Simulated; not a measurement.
# O4Cl2Cd2Tl2, a composed functional: a self-consistent calculation at fixed positions

Program: an electronic-structure code (development build), plane waves with its own PAW datasets. The cell is a known structure type with other elements put in, at an estimated volume. It was generated, and needn't be a real material.

## Input

Lengths are in Å, energies in eV and positions fractional. Keys for the starting density, mixing and convergence are left out.

```yaml
crystal:
  lattice:
    - [7.491473, 0.0, 0.0]
    - [0.0, 4.087146, 0.0]
    - [-1.195686, 0.0, 5.861768]
  atoms:
    - { symbol: O, position: [0.864, 0.25, 0.513] }
    - { symbol: O, position: [0.136, 0.75, 0.487] }
    - { symbol: O, position: [0.4, 0.25, 0.555] }
    - { symbol: O, position: [0.6, 0.75, 0.445] }
    - { symbol: Cl, position: [0.8182, 0.75, 0.036] }
    - { symbol: Cl, position: [0.1818, 0.25, 0.964] }
    - { symbol: Cd, position: [0.9092, 0.75, 0.6637] }
    - { symbol: Cd, position: [0.0908, 0.25, 0.3363] }
    - { symbol: Tl, position: [0.5954, 0.25, 0.3101] }
    - { symbol: Tl, position: [0.4046, 0.75, 0.6899] }
kpoints:
  mp_grid: { grid: [3, 5, 3], shift: [0.5, 0.5, 0.5] }
magnetization:
  spin_polarized: false
scf:
  occupations: { method: fermi_dirac }
  lower_state_search: "off"
hamiltonian:
  pseudopotentials: { kind: paw }
  xc: { exchange: r2scan, correlation: pbesol }
basis:
  ecutwfc: 500
```

## Result

- Free energy: -43950.8504 eV per cell, -4395.0850 eV per atom (its zero depends on the PAW datasets)
- Energy extrapolated to zero smearing: -43950.8235 eV per cell
- Valence electrons: 104
- k-points at the start of the run: 15
- Spin: not polarised

Electrons near each atom are the smooth valence density's integral over a sphere (radii in Å: O 0.95, Cl 1.28, Cd 1.40, Tl 1.40). The spheres may overlap, only waves up to 11 Å⁻¹ are summed, and the values aren't ionic charges.

| Atom | Electrons |
|---|---|
| O 1 | 5.70 |
| O 2 | 5.70 |
| O 3 | 5.64 |
| O 4 | 5.64 |
| Cl 5 | 6.23 |
| Cl 6 | 6.23 |
| Cd 7 | 18.75 |
| Cd 8 | 18.75 |
| Tl 9 | 11.24 |
| Tl 10 | 11.24 |

Long-wave Fourier components of the smooth valence density, as its integral over the cell times exp(-iG·r), in electrons:

| h k l | d, Å | Re | Im |
|---|---|---|---|
| 1 0 0 | 7.340 | 15.8 | 0.00 |
| 0 0 1 | 5.862 | -36.6 | 0.00 |
| 1 0 -1 | 5.105 | -1.51 | 0.00 |
| 1 0 1 | 4.190 | -5.12 | 0.00 |
| 2 0 0 | 3.670 | 14.3 | 0.00 |
| 1 1 0 | 3.571 | -13.2 | 0.00 |
| 1 -1 0 | 3.571 | 13.2 | 0.00 |
| 2 0 -1 | 3.435 | 23.5 | 0.00 |
| 0 1 1 | 3.353 | -33.0 | 0.00 |
| 0 1 -1 | 3.353 | 33.0 | 0.00 |
| 1 1 -1 | 3.191 | 6.40 | 0.00 |
| 1 -1 -1 | 3.191 | -6.40 | 0.00 |
| 1 0 -2 | 2.931 | -7.34 | 0.00 |
| 0 0 2 | 2.931 | -0.54 | 0.00 |

This state isn't known to be the ground state.
